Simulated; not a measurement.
# LaBr2, r2SCAN: a self-consistent calculation at fixed positions

Program: an electronic-structure code (development build), plane waves with its own PAW datasets. The cell is a known structure type with other elements put in, then strained and with its atoms displaced. It was generated, and needn't be a real material.

## Input

Lengths are in Å, energies in eV and positions fractional. Keys for the starting density, mixing and convergence are left out.

```yaml
crystal:
  lattice:
    - [2.636761, 4.565672, 0.001374]
    - [-2.636004, 4.565235, 0.000873]
    - [0.000368, 0.000952, 3.873337]
  atoms:
    - { symbol: La, position: [0.984146, 0.004299, 0.020819] }
    - { symbol: Br, position: [0.34376, 0.3569, 0.520135] }
    - { symbol: Br, position: [0.702019, 0.672117, 0.477486] }
kpoints:
  mp_grid: { grid: [4, 4, 5], shift: [0.0, 0.0, 0.0] }
magnetization:
  spin_polarized: false
scf:
  occupations: { method: fermi_dirac }
  lower_state_search: "off"
hamiltonian:
  pseudopotentials: { kind: paw }
  xc: r2scan
basis:
  ecutwfc: 500
```

## Result

- Free energy: -11854.6896 eV per cell, -3951.5632 eV per atom (its zero depends on the PAW datasets)
- Energy extrapolated to zero smearing: -11854.6588 eV per cell
- Valence electrons: 25
- k-points at the start of the run: 42
- Spin: not polarised

Electrons near each atom are the smooth valence density's integral over a sphere (radii in Å: La 1.40, Br 1.40). The spheres may overlap, only waves up to 11 Å⁻¹ are summed, and the values aren't ionic charges.

| Atom | Electrons |
|---|---|
| La 1 | 8.07 |
| Br 2 | 6.13 |
| Br 3 | 6.14 |

Long-wave Fourier components of the smooth valence density, as its integral over the cell times exp(-iG·r), in electrons:

| h k l | d, Å | Re | Im |
|---|---|---|---|
| 1 0 0 | 4.566 | 2.51 | 1.29 |
| 0 1 0 | 4.566 | 1.39 | 0.31 |
| 1 1 0 | 4.566 | 1.78 | 1.69 |
| 0 0 1 | 3.873 | -2.99 | -0.79 |
| 1 0 1 | 2.954 | 6.80 | -0.53 |
| 1 1 1 | 2.954 | 5.88 | -0.69 |
| 0 1 1 | 2.954 | 7.34 | -0.89 |
| 0 1 -1 | 2.954 | 6.07 | 0.16 |
| 1 0 -1 | 2.953 | 5.31 | 0.62 |
| 1 1 -1 | 2.953 | 7.06 | -0.07 |
| 1 -1 0 | 2.636 | 7.65 | 0.19 |
| 2 1 0 | 2.636 | 7.34 | -1.06 |
| 1 2 0 | 2.636 | 7.46 | -1.27 |
| 2 0 0 | 2.283 | 0.60 | 1.00 |

This state isn't known to be the ground state.
